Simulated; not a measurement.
# SeCH4, PBE: a self-consistent calculation at fixed positions

Program: an electronic-structure code (development build), plane waves with its own PAW datasets. The system is an isolated atom, molecule or cluster in a periodic box.

## Input

Lengths are in Å, energies in eV and positions fractional. Keys for the starting density, mixing and convergence are left out.

```yaml
crystal:
  lattice:
    - [11.582343, 0.0, 0.0]
    - [0.0, 11.946128, 0.0]
    - [0.0, 0.0, 11.722728]
  atoms:
    - { symbol: Se, position: [0.523643495, 0.419100635, 0.400569918], spin: 0.5 }
    - { symbol: C, position: [0.516957718, 0.534817803, 0.524300389], spin: 0.5 }
    - { symbol: H, position: [0.39663531, 0.396816997, 0.4019669], spin: 0.0 }
    - { symbol: H, position: [0.60336469, 0.568027807, 0.538975761], spin: 0.0 }
    - { symbol: H, position: [0.457216842, 0.603183003, 0.498269648], spin: 0.0 }
    - { symbol: H, position: [0.483104309, 0.498834607, 0.599430082], spin: 0.0 }
kpoints:
  mp_grid: { grid: [1, 1, 1], shift: [0.0, 0.0, 0.0] }
magnetization:
  spin_polarized: true
scf:
  occupations: { method: methfessel_paxton, width: 0.0142 }
hamiltonian:
  pseudopotentials: { kind: paw }
  xc: pbe
basis:
  ecutwfc: 420
total_charge: 1
```

## Result

- Free energy: -5776.8859 eV per cell, -962.8143 eV per atom (its zero depends on the PAW datasets)
- Energy extrapolated to zero smearing: -5776.8859 eV per cell
- Valence electrons: 23
- k-points at the start of the run: 1
- Spin: collinear
- Total spin moment of the cell: about 1.0 μB

Electrons near each atom are the smooth valence density's integral over a sphere (radii in Å: Se 1.40, C 1.06, H 0.66). The spheres may overlap, only waves up to 11 Å⁻¹ are summed, and the values aren't ionic charges. The spin moments are the program's own, from other spheres that don't overlap.

| Atom | Electrons | Spin moment, μB |
|---|---|---|
| Se 1 | 14.89 | 0.10 |
| C 2 | 4.38 | 0.00 |
| H 3 | 0.66 | -0.01 |
| H 4 | 0.85 | 0.00 |
| H 5 | 0.82 | 0.02 |
| H 6 | 0.89 | 0.01 |

Long-wave Fourier components of the smooth valence density, as its integral over the cell times exp(-iG·r), in electrons:

| h k l | d, Å | Re | Im |
|---|---|---|---|
| 0 1 0 | 11.946 | -20.0 | -6.11 |
| 0 0 1 | 11.723 | -19.2 | -7.98 |
| 1 0 0 | 11.582 | -21.8 | 2.33 |
| 0 1 1 | 8.367 | 12.0 | 11.2 |
| 0 1 -1 | 8.367 | 21.3 | -2.09 |
| 1 1 0 | 8.316 | 19.5 | 3.78 |
| 1 -1 0 | 8.316 | 18.4 | -7.94 |
| 1 0 1 | 8.239 | 19.0 | 5.69 |
| 1 0 -1 | 8.239 | 17.3 | -9.57 |
| 1 1 1 | 6.782 | -12.6 | -9.48 |
| 1 1 -1 | 6.782 | -19.9 | 4.22 |
| 1 -1 1 | 6.782 | -20.5 | 0.26 |
| 1 -1 -1 | 6.782 | -10.2 | 12.0 |
| 0 2 0 | 5.973 | 12.4 | 9.75 |

This state isn't known to be the ground state.
